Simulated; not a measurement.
# Ba2Sc2F12, LDA: a self-consistent calculation at fixed positions

Program: an electronic-structure code (development build), plane waves with its own PAW datasets. The cell is a known structure type with other elements put in, then strained and with its atoms displaced. It was generated, and needn't be a real material.

## Input

Lengths are in Å, energies in eV and positions fractional. Keys for the starting density, mixing and convergence are left out.

```yaml
crystal:
  lattice:
    - [3.825206, 5.679949, 0.001227]
    - [3.822643, -5.678221, -0.008433]
    - [0.005128, -0.004634, -5.446482]
  atoms:
    - { symbol: Ba, position: [0.23944, 0.735924, 0.560946] }
    - { symbol: Ba, position: [0.75415, 0.208353, 0.416842] }
    - { symbol: Sc, position: [0.242609, 0.212374, 0.987461] }
    - { symbol: Sc, position: [0.733171, 0.73582, 0.016245] }
    - { symbol: F, position: [0.423053, 0.571819, 0.868005] }
    - { symbol: F, position: [0.067969, 0.921902, 0.837302] }
    - { symbol: F, position: [0.525623, 0.403447, 0.164338] }
    - { symbol: F, position: [0.921512, 0.088849, 0.140861] }
    - { symbol: F, position: [0.668204, 0.915171, 0.703295] }
    - { symbol: F, position: [0.785093, 0.553786, 0.775959] }
    - { symbol: F, position: [0.952456, 0.699482, 0.281402] }
    - { symbol: F, position: [0.542299, 0.820051, 0.261735] }
    - { symbol: F, position: [0.337172, 0.07518, 0.291324] }
    - { symbol: F, position: [0.138917, 0.407703, 0.253375] }
    - { symbol: F, position: [0.048901, 0.308264, 0.763867] }
    - { symbol: F, position: [0.437786, 0.209408, 0.713369] }
kpoints:
  mp_grid: { grid: [3, 3, 4], shift: [0.5, 0.0, 0.0] }
magnetization:
  spin_polarized: false
scf:
  occupations: { method: cold, width: 0.0173 }
  lower_state_search: "off"
hamiltonian:
  pseudopotentials: { kind: paw }
  xc: lda
basis:
  ecutwfc: 420
```

## Result

- Free energy: -25281.0016 eV per cell, -1580.0626 eV per atom (its zero depends on the PAW datasets)
- Energy extrapolated to zero smearing: -25281.0016 eV per cell
- Valence electrons: 126
- k-points at the start of the run: 19
- Spin: not polarised

Electrons near each atom are the smooth valence density's integral over a sphere (radii in Å: Ba 1.40, Sc 1.40, F 0.96). The spheres may overlap, only waves up to 11 Å⁻¹ are summed, and the values aren't ionic charges.

| Atom | Electrons |
|---|---|
| Ba 1 | 7.38 |
| Ba 2 | 7.45 |
| Sc 3 | 9.87 |
| Sc 4 | 9.75 |
| F 5 | 6.61 |
| F 6 | 6.68 |
| F 7 | 6.61 |
| F 8 | 6.70 |
| F 9 | 6.62 |
| F 10 | 6.63 |
| F 11 | 6.64 |
| F 12 | 6.66 |
| F 13 | 6.61 |
| F 14 | 6.58 |
| F 15 | 6.62 |
| F 16 | 6.63 |

Long-wave Fourier components of the smooth valence density, as its integral over the cell times exp(-iG·r), in electrons:

| h k l | d, Å | Re | Im |
|---|---|---|---|
| 1 0 0 | 6.345 | -1.24 | -0.97 |
| 0 1 0 | 6.343 | 2.52 | -2.25 |
| 1 -1 0 | 5.679 | 18.6 | 1.81 |
| 0 0 1 | 5.447 | 15.0 | -1.48 |
| 0 1 1 | 4.137 | -5.45 | -3.37 |
| 1 0 1 | 4.134 | 1.76 | 0.06 |
| 1 0 -1 | 4.131 | 1.57 | 0.12 |
| 0 1 -1 | 4.127 | -2.61 | 0.72 |
| 1 -1 -1 | 3.934 | 30.3 | -3.07 |
| 1 -1 1 | 3.928 | 34.2 | 4.42 |
| 1 1 0 | 3.824 | -15.2 | -1.84 |
| 2 -1 0 | 3.394 | -6.67 | 2.70 |
| 1 -2 0 | 3.392 | -1.01 | 1.87 |
| 2 0 0 | 3.173 | 1.49 | -0.94 |

This state isn't known to be the ground state.
